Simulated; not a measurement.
# MnCl2, LDA: a self-consistent calculation at fixed positions

Program: an electronic-structure code (development build), plane waves with its own PAW datasets. The cell is a known structure type with other elements put in, at an estimated volume. It was generated, and needn't be a real material.

## Input

Lengths are in Å, energies in eV and positions fractional. Keys for the starting density, mixing and convergence are left out.

```yaml
crystal:
  lattice:
    - [0.01420797, -1.85271979, 3.00566308]
    - [1.01344285, -1.55103368, -3.00566308]
    - [5.13727189, 1.55103368, 3.00566308]
  atoms:
    - { symbol: Mn, position: [0.0, 0.0, 0.0], spin: 4.5, spin_axis: [1.0, 0.0, 0.0] }
    - { symbol: Cl, position: [0.75, 0.25, 0.75] }
    - { symbol: Cl, position: [0.25, 0.75, 0.25] }
kpoints:
  mp_grid: { grid: [6, 6, 3], shift: [0.5, 0.5, 0.5] }
magnetization:
  noncollinear: true
  spin_orbit: false
  spin_spiral: { q: [0.2, 0.0, 0.0] }
scf:
  occupations: { method: fermi_dirac }
hamiltonian:
  pseudopotentials: { kind: paw }
  xc: lda
basis:
  ecutwfc: 420
```

## Result

- Free energy: -5931.8913 eV per cell, -1977.2971 eV per atom (its zero depends on the PAW datasets)
- Energy extrapolated to zero smearing: -5931.8908 eV per cell
- Valence electrons: 29
- k-points at the start of the run: 54
- Spin: spinor wavefunctions

Electrons near each atom are the smooth valence density's integral over a sphere (radii in Å: Mn 1.40, Cl 1.28). The spheres may overlap, only waves up to 11 Å⁻¹ are summed, and the values aren't ionic charges. The spin moments are the program's own, under a smooth weight round each atom that overlaps its neighbours', so an atom can show some of a neighbour's spin and they needn't add up to the total. Each is in the spiral's frame at its atom.

| Atom | Electrons | Spin moment (x, y, z), μB |
|---|---|---|
| Mn 1 | 14.04 | 4.10, 0.00, 0.00 |
| Cl 2 | 6.22 | 0.16, -0.01, 0.00 |
| Cl 3 | 6.22 | 0.16, 0.01, 0.00 |

Long-wave Fourier components of the smooth valence density, as its integral over the cell times exp(-iG·r), in electrons:

| h k l | d, Å | Re | Im |
|---|---|---|---|
| 0 0 1 | 5.801 | 13.2 | 0.00 |
| 0 1 0 | 3.025 | 10.3 | 0.00 |
| 1 0 0 | 3.025 | 10.3 | 0.00 |
| 1 -1 1 | 3.006 | 10.3 | 0.00 |
| 0 0 2 | 2.901 | 3.50 | 0.00 |
| 1 0 1 | 2.897 | 3.47 | 0.00 |
| 0 1 -1 | 2.897 | 3.47 | 0.00 |
| 1 -1 0 | 2.877 | 3.51 | 0.00 |
| 0 1 1 | 2.509 | 14.3 | 0.00 |
| 1 0 -1 | 2.509 | 14.3 | 0.00 |
| 1 -1 2 | 2.500 | 14.3 | 0.00 |
| 1 0 2 | 2.304 | 8.50 | 0.00 |
| 0 1 -2 | 2.304 | 8.50 | 0.00 |
| 1 -1 -1 | 2.292 | 8.47 | 0.00 |

This state isn't known to be the ground state.
